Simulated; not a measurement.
# ThSe, HSE06 with spin-orbit coupling: a self-consistent calculation at fixed positions

Program: an electronic-structure code (development build), plane waves with its own PAW datasets. The cell is a known structure type with other elements put in, at an estimated volume. It was generated, and needn't be a real material.

## Input

Lengths are in Å, energies in eV and positions fractional. Keys for the starting density, mixing and convergence are left out.

```yaml
crystal:
  lattice:
    - [0.0, 3.044036, 3.044036]
    - [3.044036, 0.0, 3.044036]
    - [3.044036, 3.044036, 0.0]
  atoms:
    - { symbol: Th, position: [0.5, 0.5, 0.5] }
    - { symbol: Se, position: [0.0, 0.0, 0.0] }
kpoints:
  mp_grid: { grid: [3, 3, 3], shift: [0, 0, 0] }
magnetization:
  noncollinear: true
  spin_orbit: true
scf:
  occupations: { method: gaussian, width: 0.1276 }
hamiltonian:
  pseudopotentials: { kind: paw_fr }
  xc: hse06
basis:
  ecutwfc: 420
```

## Result

The hybrid ran on the mesh above. Its free energy and density were then corrected to a 5×5×5 mesh, by adding the change that a PBE run showed between the two meshes.

- Free energy: -18740.9905 eV per cell, -9370.4953 eV per atom (its zero depends on the PAW datasets)
- Valence electrons: 28
- k-points at the start of the run: 4
- Spin: spinor wavefunctions, with every site's spin moment under 0.01 μB

Electrons near each atom are the smooth valence density's integral over a sphere (radii in Å: Th 1.40, Se 1.40). The spheres may overlap, only waves up to 11 Å⁻¹ are summed, and the values aren't ionic charges.

| Atom | Electrons |
|---|---|
| Th 1 | 8.43 |
| Se 2 | 15.19 |

Long-wave Fourier components of the smooth valence density, as its integral over the cell times exp(-iG·r), in electrons:

| h k l | d, Å | Re | Im |
|---|---|---|---|
| 0 0 1 | 3.515 | 6.96 | 0.00 |
| 0 1 0 | 3.515 | 6.96 | 0.00 |
| 1 0 0 | 3.515 | 6.96 | 0.00 |
| 1 1 1 | 3.515 | 6.96 | 0.00 |
| 0 1 1 | 3.044 | 14.8 | 0.00 |
| 1 0 1 | 3.044 | 14.8 | 0.00 |
| 1 1 0 | 3.044 | 14.8 | 0.00 |
| 1 2 1 | 2.152 | 9.84 | 0.00 |
| 2 1 1 | 2.152 | 9.84 | 0.00 |
| 0 1 -1 | 2.152 | 9.84 | 0.00 |
| 1 0 -1 | 2.152 | 9.84 | 0.00 |
| 1 1 2 | 2.152 | 9.84 | 0.00 |
| 1 -1 0 | 2.152 | 9.84 | 0.00 |
| 0 1 2 | 1.836 | 6.43 | 0.00 |

This state isn't known to be the ground state.
